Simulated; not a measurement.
# Ge2Fe4O8, PBE: a self-consistent calculation at fixed positions

Program: an electronic-structure code (development build), plane waves with its own PAW datasets. The cell matches entry 9009520 of the Crystallography Open Database, at 0.989 times its volume per atom.

## Input

Lengths are in Å, energies in eV and positions fractional. Keys for the starting density, mixing and convergence are left out.

```yaml
crystal:
  lattice:
    - [0.0, 4.191197, 4.191197]
    - [4.191197, 0.0, 4.191197]
    - [4.191197, 4.191197, 0.0]
  atoms:
    - { symbol: Ge, position: [0.125, 0.125, 0.125] }
    - { symbol: Ge, position: [0.875, 0.875, 0.875] }
    - { symbol: Fe, position: [0.5, 0.5, 0.5] }
    - { symbol: Fe, position: [0.0, 0.5, 0.5] }
    - { symbol: Fe, position: [0.5, 0.5, 0.0] }
    - { symbol: Fe, position: [0.5, 0.0, 0.5] }
    - { symbol: O, position: [0.2466, 0.2466, 0.2466] }
    - { symbol: O, position: [0.2398, 0.7534, 0.7534] }
    - { symbol: O, position: [0.2466, 0.2466, 0.7602] }
    - { symbol: O, position: [0.7534, 0.2398, 0.7534] }
    - { symbol: O, position: [0.7602, 0.2466, 0.2466] }
    - { symbol: O, position: [0.7534, 0.7534, 0.7534] }
    - { symbol: O, position: [0.2466, 0.7602, 0.2466] }
    - { symbol: O, position: [0.7534, 0.7534, 0.2398] }
kpoints:
  mp_grid: { grid: [4, 4, 4], shift: [0.0, 0.0, 0.0] }
magnetization:
  spin_polarized: false
scf:
  occupations: { method: fermi_dirac }
  lower_state_search: "off"
hamiltonian:
  pseudopotentials: { kind: paw }
  xc: pbe
basis:
  ecutwfc: 420
```

## Result

- Free energy: -31043.6465 eV per cell, -2217.4033 eV per atom (its zero depends on the PAW datasets)
- Energy extrapolated to zero smearing: -31043.3968 eV per cell
- Valence electrons: 140
- k-points at the start of the run: 8
- Spin: not polarised

Electrons near each atom are the smooth valence density's integral over a sphere (radii in Å: Ge 1.40, Fe 1.40, O 0.95). The spheres may overlap, only waves up to 11 Å⁻¹ are summed, and the values aren't ionic charges.

| Atom | Electrons |
|---|---|
| Ge 1 | 14.78 |
| Ge 2 | 14.78 |
| Fe 3 | 15.59 |
| Fe 4 | 15.59 |
| Fe 5 | 15.59 |
| Fe 6 | 15.59 |
| O 7 | 5.71 |
| O 8 | 5.71 |
| O 9 | 5.71 |
| O 10 | 5.71 |
| O 11 | 5.71 |
| O 12 | 5.71 |
| O 13 | 5.71 |
| O 14 | 5.71 |

Long-wave Fourier components of the smooth valence density, as its integral over the cell times exp(-iG·r), in electrons:

| h k l | d, Å | Re | Im |
|---|---|---|---|
| 0 0 1 | 4.840 | -9.77 | 0.00 |
| 0 1 0 | 4.840 | -9.77 | 0.00 |
| 1 0 0 | 4.840 | -9.77 | 0.00 |
| 1 1 1 | 4.840 | 9.77 | 0.00 |
| 0 1 -1 | 2.964 | 18.9 | 0.00 |
| 1 0 -1 | 2.964 | 18.9 | 0.00 |
| 1 1 2 | 2.964 | -18.9 | 0.00 |
| 1 2 1 | 2.964 | -18.9 | 0.00 |
| 1 -1 0 | 2.964 | 18.9 | 0.00 |
| 2 1 1 | 2.964 | -18.9 | 0.00 |
| 0 1 2 | 2.527 | -33.0 | 0.00 |
| 0 2 1 | 2.527 | -33.0 | 0.00 |
| 1 0 2 | 2.527 | -33.0 | 0.00 |
| 1 1 -1 | 2.527 | 33.0 | 0.00 |

This state isn't known to be the ground state.
